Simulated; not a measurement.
# Lu4Sn2Mg10, a composed functional: a self-consistent calculation at fixed positions

Program: an electronic-structure code (development build), plane waves with its own PAW datasets. The cell is a known structure type with other elements put in, at an estimated volume. It was generated, and needn't be a real material.

## Input

Lengths are in Å, energies in eV and positions fractional. Keys for the starting density, mixing and convergence are left out.

```yaml
crystal:
  lattice:
    - [4.458083, 0.0, 0.0]
    - [2.229041, -8.271109, 0.0]
    - [0.0, 0.0, -9.083691]
  atoms:
    - { symbol: Lu, position: [0.79598, 0.40804, 0.75] }
    - { symbol: Lu, position: [0.20402, 0.59196, 0.25] }
    - { symbol: Lu, position: [0.0, 0.0, 0.0] }
    - { symbol: Lu, position: [0.0, 0.0, 0.5] }
    - { symbol: Sn, position: [0.44534, 0.10932, 0.75] }
    - { symbol: Sn, position: [0.55466, 0.89068, 0.25] }
    - { symbol: Mg, position: [0.18592, 0.62816, 0.89153] }
    - { symbol: Mg, position: [0.81408, 0.37184, 0.39153] }
    - { symbol: Mg, position: [0.81408, 0.37184, 0.10847] }
    - { symbol: Mg, position: [0.18592, 0.62816, 0.60847] }
    - { symbol: Mg, position: [0.34439, 0.31122, 0.98261] }
    - { symbol: Mg, position: [0.65561, 0.68878, 0.48261] }
    - { symbol: Mg, position: [0.65561, 0.68878, 0.01739] }
    - { symbol: Mg, position: [0.34439, 0.31122, 0.51739] }
    - { symbol: Mg, position: [0.60514, 0.78972, 0.75] }
    - { symbol: Mg, position: [0.39486, 0.21028, 0.25] }
kpoints:
  mp_grid: { grid: [4, 2, 2], shift: [0.5, 0.5, 0.0] }
magnetization:
  spin_polarized: false
scf:
  occupations: { method: gaussian, width: 0.0291 }
  lower_state_search: "off"
hamiltonian:
  pseudopotentials: { kind: paw }
  xc: { exchange: { slater: 0.71, rpw86: 0.29 }, correlation: pbe }
basis:
  ecutwfc: 420
```

## Result

- Free energy: -88907.4714 eV per cell, -5556.7170 eV per atom (its zero depends on the PAW datasets)
- Energy extrapolated to zero smearing: -88907.4681 eV per cell
- Valence electrons: 228
- k-points at the start of the run: 8
- Spin: not polarised

Electrons near each atom are the smooth valence density's integral over a sphere (radii in Å: Lu 1.40, Sn 1.40, Mg 1.40). The spheres may overlap, only waves up to 11 Å⁻¹ are summed, and the values aren't ionic charges.

| Atom | Electrons |
|---|---|
| Lu 1 | 22.90 |
| Lu 2 | 22.90 |
| Lu 3 | 22.71 |
| Lu 4 | 22.71 |
| Sn 5 | 12.42 |
| Sn 6 | 12.42 |
| Mg 7 | 9.30 |
| Mg 8 | 9.30 |
| Mg 9 | 9.30 |
| Mg 10 | 9.30 |
| Mg 11 | 9.28 |
| Mg 12 | 9.28 |
| Mg 13 | 9.28 |
| Mg 14 | 9.28 |
| Mg 15 | 9.24 |
| Mg 16 | 9.24 |

Long-wave Fourier components of the smooth valence density, as its integral over the cell times exp(-iG·r), in electrons:

| h k l | d, Å | Re | Im |
|---|---|---|---|
| 0 1 0 | 8.271 | -8.09 | 0.00 |
| 0 1 1 | 6.116 | 9.65 | 0.00 |
| 0 1 -1 | 6.116 | -9.65 | 0.00 |
| 0 0 2 | 4.542 | 1.05 | 0.00 |
| 1 0 0 | 4.304 | 13.9 | 0.00 |
| 1 1 0 | 4.304 | 13.9 | 0.00 |
| 0 2 0 | 4.136 | 21.3 | 0.00 |
| 0 1 2 | 3.981 | 36.6 | 0.00 |
| 0 1 -2 | 3.981 | 36.6 | 0.00 |
| 1 1 1 | 3.890 | 19.2 | 0.00 |
| 1 1 -1 | 3.890 | -19.2 | 0.00 |
| 1 0 1 | 3.890 | -19.2 | 0.00 |
| 1 0 -1 | 3.890 | 19.2 | 0.00 |
| 0 2 1 | 3.764 | -6.20 | 0.00 |

This state isn't known to be the ground state.
